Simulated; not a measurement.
# Y2As2O8, PBE: a self-consistent calculation at fixed positions

Program: an electronic-structure code (development build), plane waves with its own PAW datasets. The cell is a slab in vacuum. It was generated, and needn't be a real material.

## Input

Lengths are in Å, energies in eV and positions fractional. Keys for the starting density, mixing and convergence are left out.

```yaml
crystal:
  lattice:
    - [5.668694, 0.0, 0.0]
    - [0.779607, 9.067795, 0.0]
    - [0.0, 0.0, 19.89252847]
  atoms:
    - { symbol: "Y", position: [0.818511, 0.724959, 0.51436732] }
    - { symbol: "Y", position: [0.940158, 0.092981, 0.53955071] }
    - { symbol: As, position: [0.460629, 0.966148, 0.44250816] }
    - { symbol: As, position: [0.643501, 0.340598, 0.47905095] }
    - { symbol: O, position: [0.218692, 0.075922, 0.46548115] }
    - { symbol: O, position: [0.046119, 0.863725, 0.55749184] }
    - { symbol: O, position: [0.097453, 0.579051, 0.50588936] }
    - { symbol: O, position: [0.610137, 0.536194, 0.4713634] }
    - { symbol: O, position: [0.882036, 0.245402, 0.45368449] }
    - { symbol: O, position: [0.509111, 0.790085, 0.44593695] }
    - { symbol: O, position: [0.642819, 0.259517, 0.55426467] }
    - { symbol: O, position: [0.732029, 0.968644, 0.4859512] }
kpoints:
  mp_grid: { grid: [3, 2, 1], shift: [0.0, 0.0, 0.0] }
magnetization:
  spin_polarized: false
scf:
  occupations: { method: fermi_dirac }
hamiltonian:
  pseudopotentials: { kind: paw }
  xc: pbe
basis:
  ecutwfc: 420
efield:
  axis: 3
  dipole_correction: true
```

## Result

- Free energy: -21944.2412 eV per cell, -1828.6868 eV per atom (its zero depends on the PAW datasets)
- Energy extrapolated to zero smearing: -21944.1275 eV per cell
- Valence electrons: 100
- k-points at the start of the run: 4
- Spin: not polarised

Electrons near each atom are the smooth valence density's integral over a sphere (radii in Å: Y 1.40, As 1.40, O 0.95). The spheres may overlap, only waves up to 11 Å⁻¹ are summed, and the values aren't ionic charges.

| Atom | Electrons |
|---|---|
| Y 1 | 9.32 |
| Y 2 | 9.36 |
| As 3 | 16.06 |
| As 4 | 16.00 |
| O 5 | 5.74 |
| O 6 | 5.61 |
| O 7 | 5.44 |
| O 8 | 5.57 |
| O 9 | 5.80 |
| O 10 | 5.82 |
| O 11 | 5.79 |
| O 12 | 5.82 |

Long-wave Fourier components of the smooth valence density, as its integral over the cell times exp(-iG·r), in electrons:

| h k l | d, Å | Re | Im |
|---|---|---|---|
| 0 0 1 | 19.892 | -95.9 | -5.91 |
| 0 0 2 | 9.946 | 84.2 | 11.1 |
| 0 1 0 | 9.068 | 17.8 | -3.49 |
| 0 1 1 | 8.251 | -16.0 | 1.40 |
| 0 1 -1 | 8.251 | -16.3 | 5.51 |
| 0 1 2 | 6.701 | 11.7 | 0.36 |
| 0 1 -2 | 6.701 | 11.8 | -6.99 |
| 0 0 3 | 6.631 | -67.1 | -15.1 |
| 1 0 0 | 5.648 | -7.76 | 24.7 |
| 1 0 1 | 5.433 | 6.34 | -14.4 |
| 1 0 -1 | 5.433 | 7.87 | -33.8 |
| 0 1 3 | 5.353 | -5.91 | -1.51 |
| 0 1 -3 | 5.353 | -4.97 | 7.55 |
| 1 1 0 | 4.990 | 10.6 | -5.95 |

This state isn't known to be the ground state.
